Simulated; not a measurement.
# Sn12O24, r2SCAN +U: a self-consistent calculation at fixed positions

Program: an electronic-structure code (development build), plane waves with its own PAW datasets. The cell is a crystal's, with a point defect. It was generated, and needn't be a real material.

## Input

Lengths are in Å, energies in eV and positions fractional. Keys for the starting density, mixing and convergence are left out.

```yaml
crystal:
  lattice:
    - [4.77852194, 4.77852194, 0.0]
    - [-4.77852194, 4.77852194, 0.0]
    - [0.0, 0.0, 9.46147343]
  atoms:
    - { symbol: Sn, position: [0.0, 0.008439992, 0.007176864] }
    - { symbol: Sn, position: [0.0, 0.0, 0.333333333] }
    - { symbol: Sn, position: [0.0, 0.008439992, 0.659489803] }
    - { symbol: Sn, position: [0.5, 0.5, 0.0] }
    - { symbol: Sn, position: [0.5, 0.5, 0.333333333] }
    - { symbol: Sn, position: [0.5, 0.5, 0.666666667] }
    - { symbol: Sn, position: [0.5, 0.0, 0.166666667] }
    - { symbol: Sn, position: [0.5, 0.0, 0.5] }
    - { symbol: Sn, position: [0.5, 0.0, 0.833333333] }
    - { symbol: Sn, position: [0.0, 0.5, 0.166666667] }
    - { symbol: Sn, position: [0.0, 0.5, 0.5] }
    - { symbol: Sn, position: [0.0, 0.486877568, 0.833333333] }
    - { symbol: O, position: [0.304, 0.0, 0.0] }
    - { symbol: O, position: [0.304, 0.0, 0.333333333] }
    - { symbol: O, position: [0.304, 0.0, 0.666666667] }
    - { symbol: O, position: [0.804, 0.5, 0.0] }
    - { symbol: O, position: [0.804, 0.5, 0.333333333] }
    - { symbol: O, position: [0.804, 0.5, 0.666666667] }
    - { symbol: O, position: [0.696, 0.0, 0.0] }
    - { symbol: O, position: [0.696, 0.0, 0.333333333] }
    - { symbol: O, position: [0.696, 0.0, 0.666666667] }
    - { symbol: O, position: [0.196, 0.5, 0.0] }
    - { symbol: O, position: [0.196, 0.5, 0.333333333] }
    - { symbol: O, position: [0.196, 0.5, 0.666666667] }
    - { symbol: O, position: [0.5, 0.696, 0.166666667] }
    - { symbol: O, position: [0.5, 0.696, 0.5] }
    - { symbol: O, position: [0.5, 0.696, 0.833333333] }
    - { symbol: O, position: [0.0, 0.196, 0.166666667] }
    - { symbol: O, position: [0.0, 0.196, 0.5] }
    - { symbol: O, position: [0.0, 0.196, 0.833333333] }
    - { symbol: O, position: [0.5, 0.304, 0.166666667] }
    - { symbol: O, position: [0.5, 0.304, 0.5] }
    - { symbol: O, position: [0.5, 0.304, 0.833333333] }
    - { symbol: O, position: [0.0, 0.804, 0.166666667] }
    - { symbol: O, position: [0.0, 0.804, 0.5] }
    - { symbol: O, position: [0.0, 0.804, 0.833333333], spin: 1.0 }
kpoints:
  mp_grid: { grid: [3, 3, 2], shift: [0.0, 0.0, 0.5] }
magnetization:
  spin_polarized: true
scf:
  occupations: { method: gaussian, width: 0.044 }
hamiltonian:
  pseudopotentials: { kind: paw }
  xc: r2scan
  hubbard:
    projectors: all-electron-ortho-atomic
    sites: [{ species: O, l: p, u_eff: 5.02 }]
basis:
  ecutwfc: 500
total_charge: 1
```

## Result

- Free energy: -86081.0782 eV per cell, -2391.1411 eV per atom (its zero depends on the PAW datasets)
- Energy extrapolated to zero smearing: -86081.0782 eV per cell
- Valence electrons: 311
- k-points at the start of the run: 4
- Spin: collinear

Electrons near each atom are the smooth valence density's integral over a sphere (radii in Å: Sn 1.40, O 0.95). The spheres may overlap, only waves up to 11 Å⁻¹ are summed, and the values aren't ionic charges. The spin moments are the program's own, from other spheres that don't overlap.

| Atom | Electrons | Spin moment, μB |
|---|---|---|
| Sn 1 | 12.60 | 0.00 |
| Sn 2 | 12.57 | 0.00 |
| Sn 3 | 12.60 | 0.00 |
| Sn 4 | 12.57 | 0.00 |
| Sn 5 | 12.56 | 0.00 |
| Sn 6 | 12.57 | 0.00 |
| Sn 7 | 12.56 | 0.00 |
| Sn 8 | 12.56 | 0.00 |
| Sn 9 | 12.57 | 0.00 |
| Sn 10 | 12.56 | 0.00 |
| Sn 11 | 12.56 | 0.00 |
| Sn 12 | 12.61 | 0.00 |
| O 13 | 5.86 | 0.01 |
| O 14 | 5.87 | 0.00 |
| O 15 | 5.86 | 0.01 |
| O 16 | 5.86 | 0.00 |
| O 17 | 5.87 | 0.00 |
| O 18 | 5.86 | 0.00 |
| O 19 | 5.86 | 0.01 |
| O 20 | 5.87 | 0.00 |
| O 21 | 5.86 | 0.01 |
| O 22 | 5.86 | 0.00 |
| O 23 | 5.87 | 0.00 |
| O 24 | 5.86 | 0.00 |
| O 25 | 5.87 | 0.00 |
| O 26 | 5.87 | 0.00 |
| O 27 | 5.87 | 0.00 |
| O 28 | 5.90 | 0.00 |
| O 29 | 5.90 | 0.00 |
| O 30 | 5.89 | 0.00 |
| O 31 | 5.87 | 0.00 |
| O 32 | 5.87 | 0.00 |
| O 33 | 5.87 | 0.00 |
| O 34 | 5.87 | 0.00 |
| O 35 | 5.87 | 0.00 |
| O 36 | 5.54 | 0.85 |

Long-wave Fourier components of the smooth valence density, as its integral over the cell times exp(-iG·r), in electrons:

| h k l | d, Å | Re | Im |
|---|---|---|---|
| 0 0 1 | 9.461 | -0.63 | -1.09 |
| 1 0 0 | 6.758 | -0.32 | 0.00 |
| 0 1 0 | 6.758 | -0.13 | -2.45 |
| 0 1 1 | 5.499 | 1.03 | -1.72 |
| 0 1 -1 | 5.499 | -2.01 | -0.04 |
| 1 0 1 | 5.499 | -0.58 | -1.01 |
| 1 0 -1 | 5.499 | -0.58 | 1.01 |
| 1 -1 0 | 4.779 | -0.09 | 2.23 |
| 1 1 0 | 4.779 | -0.09 | -2.23 |
| 0 0 2 | 4.731 | 0.95 | -1.65 |
| 1 1 1 | 4.265 | 0.94 | -1.55 |
| 1 1 -1 | 4.265 | -1.81 | -0.04 |
| 1 -1 1 | 4.265 | -1.81 | 0.04 |
| 1 -1 -1 | 4.265 | 0.94 | 1.55 |

This state isn't known to be the ground state.
